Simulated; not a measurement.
# F6MgPdRh, PBE: a self-consistent calculation at fixed positions

Program: an electronic-structure code (development build), plane waves with its own PAW datasets. The cell is a crystal's, with a point defect. It was generated, and needn't be a real material.

## Input

Lengths are in Å, energies in eV and positions fractional. Keys for the starting density, mixing and convergence are left out.

```yaml
crystal:
  lattice:
    - [2.65536, 4.6416, 0.022641]
    - [-2.589055, 4.603318, 0.073623]
    - [-0.068102, -3.031492, 4.684488]
  atoms:
    - { symbol: F, position: [0.227229, 0.635837, 0.762942] }
    - { symbol: F, position: [0.901308, 0.257268, 0.771558] }
    - { symbol: F, position: [0.632699, 0.900447, 0.788413] }
    - { symbol: F, position: [0.766653, 0.365236, 0.241815] }
    - { symbol: F, position: [0.117991, 0.7446, 0.236574] }
    - { symbol: F, position: [0.38759, 0.080881, 0.225263] }
    - { symbol: Mg, position: [0.504159, 0.488033, 0.527264] }
    - { symbol: Pd, position: [0.992386, 0.022826, 0.991217] }
    - { symbol: Rh, position: [0.68138, 0.75257, 0.144693] }
kpoints:
  mp_grid: { grid: [4, 4, 4], shift: [0.5, 0.0, 0.5] }
magnetization:
  spin_polarized: false
scf:
  occupations: { method: fermi_dirac }
  lower_state_search: "off"
hamiltonian:
  pseudopotentials: { kind: paw }
  xc: pbe
basis:
  ecutwfc: 420
```

## Result

- Free energy: -20144.1486 eV per cell, -2238.2387 eV per atom (its zero depends on the PAW datasets)
- Energy extrapolated to zero smearing: -20144.0084 eV per cell
- Valence electrons: 87
- k-points at the start of the run: 32
- Spin: not polarised

Electrons near each atom are the smooth valence density's integral over a sphere (radii in Å: F 0.96, Mg 1.40, Pd 1.40, Rh 1.40). The spheres may overlap, only waves up to 11 Å⁻¹ are summed, and the values aren't ionic charges.

| Atom | Electrons |
|---|---|
| F 1 | 6.73 |
| F 2 | 6.78 |
| F 3 | 6.71 |
| F 4 | 6.75 |
| F 5 | 6.71 |
| F 6 | 6.95 |
| Mg 7 | 9.11 |
| Pd 8 | 18.00 |
| Rh 9 | 16.79 |

Long-wave Fourier components of the smooth valence density, as its integral over the cell times exp(-iG·r), in electrons:

| h k l | d, Å | Re | Im |
|---|---|---|---|
| 0 0 1 | 4.715 | 19.7 | -8.55 |
| 1 1 -1 | 4.365 | 3.79 | -16.0 |
| 1 0 0 | 4.357 | 2.96 | 13.0 |
| 0 1 0 | 4.351 | 8.02 | 11.4 |
| 1 1 0 | 3.907 | 13.1 | -6.29 |
| 1 0 -1 | 3.862 | 11.9 | 3.11 |
| 0 1 -1 | 3.769 | 15.4 | 7.74 |
| 0 1 1 | 2.826 | 24.1 | 4.13 |
| 1 0 1 | 2.792 | 18.2 | 10.0 |
| 1 1 -2 | 2.780 | 19.5 | -6.72 |
| 2 1 -1 | 2.674 | 12.9 | 2.04 |
| 1 2 -1 | 2.639 | 13.1 | -3.77 |
| 1 -1 0 | 2.622 | 8.17 | 6.01 |
| 1 1 1 | 2.436 | -6.61 | 3.89 |

This state isn't known to be the ground state.
